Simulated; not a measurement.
# O4Ta4N4, PBE: a self-consistent calculation at fixed positions

Program: an electronic-structure code (development build), plane waves with its own PAW datasets. The cell is strained, with displaced atoms. It was generated, and needn't be a real material.

## Input

Lengths are in Å, energies in eV and positions fractional. Keys for the starting density, mixing and convergence are left out.

```yaml
crystal:
  lattice:
    - [5.012767, -0.024236, -0.024443]
    - [-0.024528, 5.232854, -0.094046]
    - [-0.914228, -0.091127, 5.144368]
  atoms:
    - { symbol: O, position: [0.060986, 0.329052, 0.347938] }
    - { symbol: O, position: [0.939169, 0.832466, 0.157565] }
    - { symbol: O, position: [0.935465, 0.664199, 0.653583] }
    - { symbol: O, position: [0.060045, 0.175365, 0.844372] }
    - { symbol: Ta, position: [0.291111, 0.043264, 0.214271] }
    - { symbol: Ta, position: [0.704858, 0.543171, 0.280151] }
    - { symbol: Ta, position: [0.706628, 0.958402, 0.79072] }
    - { symbol: Ta, position: [0.286625, 0.451517, 0.711972] }
    - { symbol: "N", position: [0.44569, 0.744693, 0.484648] }
    - { symbol: "N", position: [0.562913, 0.244696, 0.027886] }
    - { symbol: "N", position: [0.558437, 0.262028, 0.513705] }
    - { symbol: "N", position: [0.45023, 0.755824, 0.978822] }
kpoints:
  mp_grid: { grid: [4, 4, 4], shift: [0.0, 0.5, 0.0] }
magnetization:
  spin_polarized: false
scf:
  occupations: { method: fermi_dirac }
  lower_state_search: "off"
hamiltonian:
  pseudopotentials: { kind: paw }
  xc: pbe
total_charge: -1
basis:
  ecutwfc: 420
```

## Result

- Free energy: -43532.4131 eV per cell, -3627.7011 eV per atom (its zero depends on the PAW datasets)
- Energy extrapolated to zero smearing: -43532.3394 eV per cell
- Valence electrons: 97
- k-points at the start of the run: 32
- Spin: not polarised

Electrons near each atom are the smooth valence density's integral over a sphere (radii in Å: O 0.95, Ta 1.40, N 1.02). The spheres may overlap, only waves up to 11 Å⁻¹ are summed, and the values aren't ionic charges.

| Atom | Electrons |
|---|---|
| O 1 | 5.80 |
| O 2 | 5.79 |
| O 3 | 5.79 |
| O 4 | 5.80 |
| Ta 5 | 11.56 |
| Ta 6 | 11.64 |
| Ta 7 | 11.58 |
| Ta 8 | 11.59 |
| N 9 | 5.07 |
| N 10 | 5.12 |
| N 11 | 5.07 |
| N 12 | 5.12 |

Long-wave Fourier components of the smooth valence density, as its integral over the cell times exp(-iG·r), in electrons:

| h k l | d, Å | Re | Im |
|---|---|---|---|
| 0 1 0 | 5.230 | -0.30 | -0.64 |
| 0 0 1 | 5.137 | 0.18 | -0.41 |
| 1 0 0 | 4.931 | -6.51 | 0.43 |
| 1 0 -1 | 3.928 | -0.49 | 0.30 |
| 0 1 -1 | 3.734 | 13.1 | 0.47 |
| 1 -1 0 | 3.616 | 9.01 | 0.38 |
| 0 1 1 | 3.600 | 12.9 | -0.05 |
| 1 1 0 | 3.560 | -9.24 | -0.52 |
| 1 0 1 | 3.275 | -0.01 | 1.14 |
| 1 1 -1 | 3.164 | 23.9 | 0.95 |
| 1 -1 -1 | 3.118 | 24.6 | 0.61 |
| 1 -1 1 | 2.819 | -17.2 | -0.26 |
| 1 1 1 | 2.734 | -15.3 | -0.95 |
| 0 2 0 | 2.615 | -2.58 | 0.54 |

This state isn't known to be the ground state.
